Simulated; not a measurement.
# CrS2Li, HSE06: a self-consistent calculation at fixed positions

Program: an electronic-structure code (development build), plane waves with its own PAW datasets. The cell is strained, with displaced atoms. It was generated, and needn't be a real material.

## Input

Lengths are in Å, energies in eV and positions fractional. Keys for the starting density, mixing and convergence are left out.

```yaml
crystal:
  lattice:
    - [1.700724, 2.94485, -0.003178]
    - [-1.703338, 2.946359, 0.0051]
    - [-0.014418, 0.001933, 5.909457]
  atoms:
    - { symbol: Cr, position: [0.986677, 0.970162, 0.975602] }
    - { symbol: S, position: [0.398574, 0.294894, 0.215021] }
    - { symbol: S, position: [0.685141, 0.629902, 0.719321] }
    - { symbol: Li, position: [0.979306, 0.052709, 0.452222] }
kpoints:
  mp_grid: { grid: [4, 4, 2], shift: [0, 0, 0] }
magnetization:
  spin_polarized: false
scf:
  occupations: { method: fermi_dirac }
hamiltonian:
  pseudopotentials: { kind: paw }
  xc: hse06
basis:
  ecutwfc: 420
```

## Result

The hybrid ran on the mesh above. Its free energy and density were then corrected to a 6×6×3 mesh, by adding the change that a PBE run showed between the two meshes.

- Free energy: -5388.1883 eV per cell, -1347.0471 eV per atom (its zero depends on the PAW datasets)
- Valence electrons: 29
- k-points at the start of the run: 20
- Spin: not polarised

Electrons near each atom are the smooth valence density's integral over a sphere (radii in Å: Cr 1.40, S 1.32, Li 1.40). The spheres may overlap, only waves up to 11 Å⁻¹ are summed, and the values aren't ionic charges.

| Atom | Electrons |
|---|---|
| Cr 1 | 13.35 |
| S 2 | 5.52 |
| S 3 | 5.41 |
| Li 4 | 3.18 |

Long-wave Fourier components of the smooth valence density, as the integral over the cell of the density times exp(-iG·r), in electrons:

| h k l | d, Å | Re | Im |
|---|---|---|---|
| 0 0 1 | 5.909 | 9.93 | 1.18 |
| 0 0 2 | 2.955 | 5.55 | 1.74 |
| 0 1 0 | 2.949 | 8.28 | 0.47 |
| 1 0 0 | 2.946 | 7.87 | 1.87 |
| 1 1 0 | 2.946 | 8.80 | 2.17 |
| 0 1 1 | 2.643 | 2.99 | 1.34 |
| 1 0 -1 | 2.641 | 9.55 | -1.72 |
| 1 1 1 | 2.637 | 9.70 | 4.01 |
| 1 1 -1 | 2.636 | 3.25 | 2.78 |
| 0 1 -1 | 2.634 | 10.5 | 1.45 |
| 1 0 1 | 2.633 | 3.42 | 1.49 |
| 0 1 2 | 2.092 | 8.20 | 4.21 |
| 1 0 -2 | 2.090 | 9.04 | -2.95 |
| 1 1 2 | 2.087 | 7.83 | 4.57 |

A later search on this cell and these settings reached a state 49 meV per atom lower, so the state above isn't the ground state. Spin polarisation was switched off, and a magnetic state may lie much lower.
